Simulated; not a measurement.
# In5CoHo, PBE: a self-consistent calculation at fixed positions

Program: an electronic-structure code (development build), plane waves with its own PAW datasets. The cell matches entry 1524639 of the Crystallography Open Database, at 0.995 times its volume per atom.

## Input

Lengths are in Å, energies in eV and positions fractional. Keys for the starting density, mixing and convergence are left out.

```yaml
crystal:
  lattice:
    - [4.539767, 0.0, 0.0]
    - [0.0, 4.539767, 0.0]
    - [0.0, 0.0, 7.399212]
  atoms:
    - { symbol: In, position: [0.0, 0.5, 0.3051] }
    - { symbol: In, position: [0.5, 0.0, 0.3051] }
    - { symbol: In, position: [0.0, 0.5, 0.6949] }
    - { symbol: In, position: [0.5, 0.0, 0.6949] }
    - { symbol: Co, position: [0.0, 0.0, 0.5] }
    - { symbol: In, position: [0.5, 0.5, 0.0] }
    - { symbol: Ho, position: [0.0, 0.0, 0.0] }
kpoints:
  mp_grid: { grid: [4, 4, 3], shift: [0.0, 0.0, 0.5] }
magnetization:
  spin_polarized: false
scf:
  occupations: { method: fermi_dirac }
  lower_state_search: "off"
hamiltonian:
  pseudopotentials: { kind: paw }
  xc: pbe
basis:
  ecutwfc: 420
```

## Result

- Free energy: -44434.0920 eV per cell, -6347.7274 eV per atom (its zero depends on the PAW datasets)
- Energy extrapolated to zero smearing: -44433.7353 eV per cell
- Valence electrons: 103
- k-points at the start of the run: 12
- Spin: not polarised

Electrons near each atom are the smooth valence density's integral over a sphere (radii in Å: In 1.40, Co 1.39, Ho 1.40). The spheres may overlap, only waves up to 11 Å⁻¹ are summed, and the values aren't ionic charges.

| Atom | Electrons |
|---|---|
| In 1 | 11.57 |
| In 2 | 11.57 |
| In 3 | 11.57 |
| In 4 | 11.57 |
| Co 5 | 16.66 |
| In 6 | 11.52 |
| Ho 7 | 19.03 |

Long-wave Fourier components of the smooth valence density, as its integral over the cell times exp(-iG·r), in electrons:

| h k l | d, Å | Re | Im |
|---|---|---|---|
| 0 0 1 | 7.399 | -1.06 | 0.00 |
| 0 1 0 | 4.540 | 21.8 | 0.00 |
| 1 0 0 | 4.540 | 21.8 | 0.00 |
| 0 1 1 | 3.869 | -7.56 | 0.00 |
| 0 1 -1 | 3.869 | -7.56 | 0.00 |
| 1 0 1 | 3.869 | -7.56 | 0.00 |
| 1 0 -1 | 3.869 | -7.56 | 0.00 |
| 0 0 2 | 3.700 | 10.9 | 0.00 |
| 1 1 0 | 3.210 | 3.18 | 0.00 |
| 1 -1 0 | 3.210 | 3.18 | 0.00 |
| 1 1 1 | 2.945 | 18.3 | 0.00 |
| 1 1 -1 | 2.945 | 18.3 | 0.00 |
| 1 -1 1 | 2.945 | 18.3 | 0.00 |
| 1 -1 -1 | 2.945 | 18.3 | 0.00 |

This state isn't known to be the ground state.
